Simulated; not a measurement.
# RbScS2, a composed functional: a self-consistent calculation at fixed positions

Program: an electronic-structure code (development build), plane waves with its own PAW datasets. The cell matches entry 2020008 of the Crystallography Open Database, at 1.020 times its volume per atom.

## Input

Lengths are in Å, energies in eV and positions fractional. Keys for the starting density, mixing and convergence are left out.

```yaml
crystal:
  lattice:
    - [1.927456, 3.338451, 0.0]
    - [-1.927456, 3.338451, 0.0]
    - [0.0, -2.225631, 7.60132]
  atoms:
    - { symbol: Rb, position: [0.0, 0.0, 0.0] }
    - { symbol: Sc, position: [0.5, 0.5, 0.5] }
    - { symbol: S, position: [0.22811, 0.22811, 0.68433] }
    - { symbol: S, position: [0.77189, 0.77189, 0.31567] }
kpoints:
  mp_grid: { grid: [5, 5, 3], shift: [0.0, 0.0, 0.0] }
magnetization:
  spin_polarized: false
scf:
  occupations: { method: fermi_dirac, width: 0.0108 }
  lower_state_search: "off"
hamiltonian:
  pseudopotentials: { kind: paw }
  xc: { exchange: { slater: 0.8, pbe: 0.2 }, correlation: pbesol }
basis:
  ecutwfc: 420
```

## Result

- Free energy: -6985.3426 eV per cell, -1746.3356 eV per atom (its zero depends on the PAW datasets)
- Energy extrapolated to zero smearing: -6985.3426 eV per cell
- Valence electrons: 32
- k-points at the start of the run: 24
- Spin: not polarised

Electrons near each atom are the smooth valence density's integral over a sphere (radii in Å: Rb 1.40, Sc 1.40, S 1.32). The spheres may overlap, only waves up to 11 Å⁻¹ are summed, and the values aren't ionic charges.

| Atom | Electrons |
|---|---|
| Rb 1 | 7.47 |
| Sc 2 | 9.50 |
| S 3 | 5.31 |
| S 4 | 5.31 |

Long-wave Fourier components of the smooth valence density, as its integral over the cell times exp(-iG·r), in electrons:

| h k l | d, Å | Re | Im |
|---|---|---|---|
| 0 0 1 | 7.601 | -6.41 | 0.00 |
| 0 0 2 | 3.801 | 7.67 | 0.00 |
| 1 0 0 | 3.303 | -1.18 | 0.00 |
| 1 1 -1 | 3.303 | -1.18 | 0.00 |
| 0 1 0 | 3.303 | -1.18 | 0.00 |
| 1 0 -1 | 3.204 | 5.41 | 0.00 |
| 0 1 -1 | 3.204 | 5.41 | 0.00 |
| 1 1 0 | 3.204 | 5.41 | 0.00 |
| 1 0 1 | 2.881 | 14.1 | 0.00 |
| 1 1 -2 | 2.881 | 14.1 | 0.00 |
| 0 1 1 | 2.881 | 14.1 | 0.00 |
| 1 0 -2 | 2.694 | 0.57 | 0.00 |
| 0 1 -2 | 2.694 | 0.57 | 0.00 |
| 1 1 1 | 2.694 | 0.57 | 0.00 |

This state isn't known to be the ground state.
